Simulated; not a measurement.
# ClO4GeLi, r2SCAN: a self-consistent calculation at fixed positions

Program: an electronic-structure code (development build), plane waves with its own PAW datasets. The cell is a known structure type with other elements put in, at an estimated volume, with no exact symmetry. It was generated, and needn't be a real material.

## Input

Lengths are in Å, energies in eV and positions fractional. Keys for the starting density, mixing and convergence are left out.

```yaml
crystal:
  lattice:
    - [0.037456, 4.75727413, 0.07257771]
    - [4.78654758, 0.037456, -0.01437518]
    - [2.42302062, 2.34173427, -3.59015541]
  atoms:
    - { symbol: Cl, position: [0.726878, 0.268995, 0.480624] }
    - { symbol: O, position: [0.490656, 0.353853, 0.665771] }
    - { symbol: O, position: [0.691525, 0.196015, 0.251479] }
    - { symbol: O, position: [0.792736, 0.900833, 0.770904] }
    - { symbol: O, position: [0.053812, 0.566048, 0.21649] }
    - { symbol: Ge, position: [0.98312, 0.001711, 0.984753] }
    - { symbol: Li, position: [0.504686, 0.501725, 0.994468] }
kpoints:
  mp_grid: { grid: [5, 5, 5], shift: [0.5, 0.5, 0.5] }
magnetization:
  spin_polarized: false
scf:
  occupations: { method: fermi_dirac }
  lower_state_search: "off"
hamiltonian:
  pseudopotentials: { kind: paw }
  xc: r2scan
basis:
  ecutwfc: 500
```

## Result

- Free energy: -7850.7605 eV per cell, -1121.5372 eV per atom (its zero depends on the PAW datasets)
- Energy extrapolated to zero smearing: -7850.7454 eV per cell
- Valence electrons: 48
- k-points at the start of the run: 63
- Spin: not polarised

Electrons near each atom are the smooth valence density's integral over a sphere (radii in Å: Cl 1.28, O 0.95, Ge 1.40, Li 1.40). The spheres may overlap, only waves up to 11 Å⁻¹ are summed, and the values aren't ionic charges.

| Atom | Electrons |
|---|---|
| Cl 1 | 10.61 |
| O 2 | 6.34 |
| O 3 | 6.15 |
| O 4 | 5.82 |
| O 5 | 5.92 |
| Ge 6 | 13.44 |
| Li 7 | 3.71 |

Long-wave Fourier components of the smooth valence density, as its integral over the cell times exp(-iG·r), in electrons:

| h k l | d, Å | Re | Im |
|---|---|---|---|
| 1 0 0 | 4.031 | 7.66 | 13.2 |
| 0 1 1 | 4.004 | 7.58 | 12.5 |
| 0 1 0 | 3.980 | 6.48 | -8.05 |
| 1 0 1 | 3.919 | 11.6 | -7.29 |
| 0 0 1 | 3.618 | 7.82 | 0.21 |
| 1 1 1 | 3.400 | 4.40 | 0.89 |
| 1 -1 0 | 3.347 | 5.97 | -0.71 |
| 1 1 0 | 2.499 | 13.6 | 12.8 |
| 1 -1 -1 | 2.489 | 11.4 | -10.8 |
| 1 1 2 | 2.457 | 14.8 | -8.17 |
| 1 -1 1 | 2.425 | 10.1 | 16.8 |
| 0 2 1 | 2.393 | 1.70 | -0.84 |
| 2 0 1 | 2.378 | 2.91 | 2.62 |
| 1 0 -1 | 2.178 | 9.88 | 2.61 |

This state isn't known to be the ground state.
